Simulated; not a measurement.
# ZnAgF6KMn, r2SCAN: a self-consistent calculation at fixed positions

Program: an electronic-structure code (development build), plane waves with its own PAW datasets. The cell is a stack of two films. It was generated, and needn't be a real material.

## Input

Lengths are in Å, energies in eV and positions fractional. Keys for the starting density, mixing and convergence are left out.

```yaml
crystal:
  lattice:
    - [4.077236, -0.080194, 0.108329]
    - [-0.080194, 4.108062, 0.129383]
    - [0.229882, 0.274559, 8.654717]
  atoms:
    - { symbol: Zn, position: [0.958533, 0.970702, 0.313285] }
    - { symbol: Ag, position: [0.446513, 0.464795, 0.101742] }
    - { symbol: F, position: [0.938473, 0.96186, 0.099275] }
    - { symbol: F, position: [0.439866, 0.947105, 0.314447] }
    - { symbol: F, position: [0.956033, 0.458851, 0.318959] }
    - { symbol: F, position: [0.339664, 0.033503, 0.605595] }
    - { symbol: F, position: [0.363656, 0.507137, 0.865015] }
    - { symbol: F, position: [0.828495, 0.515286, 0.599836] }
    - { symbol: K, position: [0.846972, 0.011269, 0.861766] }
    - { symbol: Mn, position: [0.358721, 0.515608, 0.611458] }
kpoints:
  mp_grid: { grid: [5, 5, 2], shift: [0.5, 0.5, 0.0] }
magnetization:
  spin_polarized: true
scf:
  occupations: { method: gaussian, width: 0.0442 }
hamiltonian:
  pseudopotentials: { kind: paw }
  xc: r2scan
basis:
  ecutwfc: 500
```

## Result

- Free energy: -21240.0645 eV per cell, -2124.0065 eV per atom (its zero depends on the PAW datasets)
- Energy extrapolated to zero smearing: -21240.0644 eV per cell
- Valence electrons: 97
- k-points at the start of the run: 26
- Spin: collinear
- Total spin moment of the cell: about 5.0 μB

Electrons near each atom are the smooth valence density's integral over a sphere (radii in Å: Zn 1.40, Ag 1.40, F 0.96, K 1.40, Mn 1.40). The spheres may overlap, only waves up to 11 Å⁻¹ are summed, and the values aren't ionic charges. The spin moments are the program's own, from other spheres that don't overlap.

| Atom | Electrons | Spin moment, μB |
|---|---|---|
| Zn 1 | 11.56 | 0.00 |
| Ag 2 | 17.83 | 0.00 |
| F 3 | 6.78 | 0.00 |
| F 4 | 6.72 | 0.00 |
| F 5 | 6.72 | 0.00 |
| F 6 | 6.75 | 0.07 |
| F 7 | 6.73 | 0.03 |
| F 8 | 6.76 | 0.07 |
| K 9 | 7.96 | 0.00 |
| Mn 10 | 14.22 | 3.99 |

Long-wave Fourier components of the smooth valence density, as its integral over the cell times exp(-iG·r), in electrons:

| h k l | d, Å | Re | Im |
|---|---|---|---|
| 0 0 1 | 8.632 | -1.91 | -8.90 |
| 0 0 2 | 4.316 | -5.18 | -15.8 |
| 0 1 0 | 4.099 | -11.2 | 0.63 |
| 1 0 0 | 4.070 | -7.29 | -9.21 |
| 0 1 1 | 3.800 | -0.26 | -13.1 |
| 1 0 1 | 3.762 | 0.88 | -4.88 |
| 0 1 -1 | 3.613 | -1.76 | 8.00 |
| 1 0 -1 | 3.606 | -10.1 | 12.6 |
| 0 1 2 | 3.073 | -12.5 | 20.5 |
| 1 0 2 | 3.046 | -19.6 | 16.1 |
| 1 -1 0 | 2.950 | 22.8 | 9.39 |
| 1 0 -2 | 2.883 | 2.39 | -20.9 |
| 0 1 -2 | 2.881 | -7.63 | -23.0 |
| 0 0 3 | 2.877 | 12.4 | 13.8 |

This state isn't known to be the ground state.
